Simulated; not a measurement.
# Ge2Ni2N, a composed functional: a self-consistent calculation at fixed positions

Program: an electronic-structure code (development build), plane waves with its own PAW datasets. The cell is a known structure type with other elements put in, at an estimated volume. It was generated, and needn't be a real material.

## Input

Lengths are in Å, energies in eV and positions fractional. Keys for the starting density, mixing and convergence are left out.

```yaml
crystal:
  lattice:
    - [0.0, 3.603488, 0.0]
    - [3.603488, 0.0, 0.0]
    - [1.801744, 1.801744, -4.147267]
  atoms:
    - { symbol: Ge, position: [0.375, 0.375, 0.25] }
    - { symbol: Ge, position: [0.625, 0.625, 0.75] }
    - { symbol: Ni, position: [0.75, 0.25, 0.5] }
    - { symbol: Ni, position: [0.25, 0.75, 0.5] }
    - { symbol: "N", position: [0.0, 0.0, 0.0] }
kpoints:
  mp_grid: { grid: [5, 5, 4], shift: [0.0, 0.0, 0.5] }
magnetization:
  spin_polarized: false
scf:
  occupations: { method: fermi_dirac }
  lower_state_search: "off"
hamiltonian:
  pseudopotentials: { kind: paw }
  xc: { exchange: r2scan, correlation: pbe }
basis:
  ecutwfc: 500
```

## Result

- Free energy: -20670.7516 eV per cell, -4134.1503 eV per atom (its zero depends on the PAW datasets)
- Energy extrapolated to zero smearing: -20670.7118 eV per cell
- Valence electrons: 69
- k-points at the start of the run: 30
- Spin: not polarised

Electrons near each atom are the smooth valence density's integral over a sphere (radii in Å: Ge 1.40, Ni 1.38, N 1.02). The spheres may overlap, only waves up to 11 Å⁻¹ are summed, and the values aren't ionic charges.

| Atom | Electrons |
|---|---|
| Ge 1 | 14.50 |
| Ge 2 | 14.50 |
| Ni 3 | 18.96 |
| Ni 4 | 18.96 |
| N 5 | 4.44 |

Long-wave Fourier components of the smooth valence density, as its integral over the cell times exp(-iG·r), in electrons:

| h k l | d, Å | Re | Im |
|---|---|---|---|
| 0 0 1 | 4.147 | -26.7 | 0.00 |
| 0 1 0 | 3.305 | -10.8 | 0.00 |
| 0 1 1 | 3.305 | -10.8 | 0.00 |
| 1 0 0 | 3.305 | -10.8 | 0.00 |
| 1 0 1 | 3.305 | -10.8 | 0.00 |
| 1 1 1 | 2.548 | -4.64 | 0.00 |
| 1 -1 0 | 2.548 | -4.64 | 0.00 |
| 0 1 2 | 2.194 | 13.4 | 0.00 |
| 0 1 -1 | 2.194 | 13.4 | 0.00 |
| 1 0 2 | 2.194 | 13.4 | 0.00 |
| 1 0 -1 | 2.194 | 13.4 | 0.00 |
| 1 1 0 | 2.171 | 24.7 | 0.00 |
| 1 1 2 | 2.171 | 24.7 | 0.00 |
| 1 -1 1 | 2.171 | 24.7 | 0.00 |

This state isn't known to be the ground state.
